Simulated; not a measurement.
# RuC4O4, r2SCAN: a self-consistent calculation at fixed positions

Program: an electronic-structure code (development build), plane waves with its own PAW datasets. The system is an isolated atom, molecule or cluster in a periodic box.

## Input

Lengths are in Å, energies in eV and positions fractional. Keys for the starting density, mixing and convergence are left out.

```yaml
crystal:
  lattice:
    - [11.310947, 0.0, 0.0]
    - [0.0, 12.849497, 0.0]
    - [0.0, 0.0, 11.327238]
  atoms:
    - { symbol: Ru, position: [0.49806462, 0.499555255, 0.499594652] }
    - { symbol: C, position: [0.616901361, 0.591045208, 0.380646935] }
    - { symbol: O, position: [0.677808685, 0.642736478, 0.32172794] }
    - { symbol: C, position: [0.45777261, 0.644732072, 0.604806357] }
    - { symbol: O, position: [0.43665728, 0.71638666, 0.656119197] }
    - { symbol: C, position: [0.382667513, 0.407044221, 0.618166203] }
    - { symbol: O, position: [0.322191315, 0.35945533, 0.67827206] }
    - { symbol: C, position: [0.541243949, 0.357244354, 0.396575033] }
    - { symbol: O, position: [0.564200404, 0.28361334, 0.342014626] }
kpoints:
  mp_grid: { grid: [1, 1, 1], shift: [0.0, 0.0, 0.0] }
magnetization:
  spin_polarized: false
scf:
  occupations: { method: fermi_dirac }
  lower_state_search: "off"
hamiltonian:
  pseudopotentials: { kind: paw }
  xc: r2scan
basis:
  ecutwfc: 500
```

## Result

- Free energy: -9163.5936 eV per cell, -1018.1771 eV per atom (its zero depends on the PAW datasets)
- Energy extrapolated to zero smearing: -9163.5889 eV per cell
- Valence electrons: 56
- k-points at the start of the run: 1
- Spin: not polarised

Electrons near each atom are the smooth valence density's integral over a sphere (radii in Å: Ru 1.40, C 1.06, O 0.95). The spheres may overlap, only waves up to 11 Å⁻¹ are summed, and the values aren't ionic charges.

| Atom | Electrons |
|---|---|
| Ru 1 | 14.94 |
| C 2 | 4.60 |
| O 3 | 5.95 |
| C 4 | 4.89 |
| O 5 | 6.05 |
| C 6 | 4.74 |
| O 7 | 6.00 |
| C 8 | 4.65 |
| O 9 | 5.96 |

Long-wave Fourier components of the smooth valence density, as its integral over the cell times exp(-iG·r), in electrons:

| h k l | d, Å | Re | Im |
|---|---|---|---|
| 0 1 0 | 12.850 | -36.6 | -0.03 |
| 0 0 1 | 11.327 | -38.6 | -0.10 |
| 1 0 0 | 11.311 | -44.2 | -0.16 |
| 0 1 1 | 8.497 | 25.5 | 0.04 |
| 0 1 -1 | 8.497 | 29.6 | -0.03 |
| 1 1 0 | 8.490 | 24.4 | 0.25 |
| 1 -1 0 | 8.490 | 34.1 | 0.18 |
| 1 0 1 | 8.004 | 49.6 | 0.28 |
| 1 0 -1 | 8.004 | 14.9 | 0.12 |
| 1 1 1 | 6.794 | -25.1 | -0.25 |
| 1 1 -1 | 6.794 | -18.3 | -0.16 |
| 1 -1 1 | 6.794 | -41.3 | -0.25 |
| 1 -1 -1 | 6.794 | -9.20 | -0.12 |
| 0 2 0 | 6.425 | 2.96 | 0.18 |

This state isn't known to be the ground state.
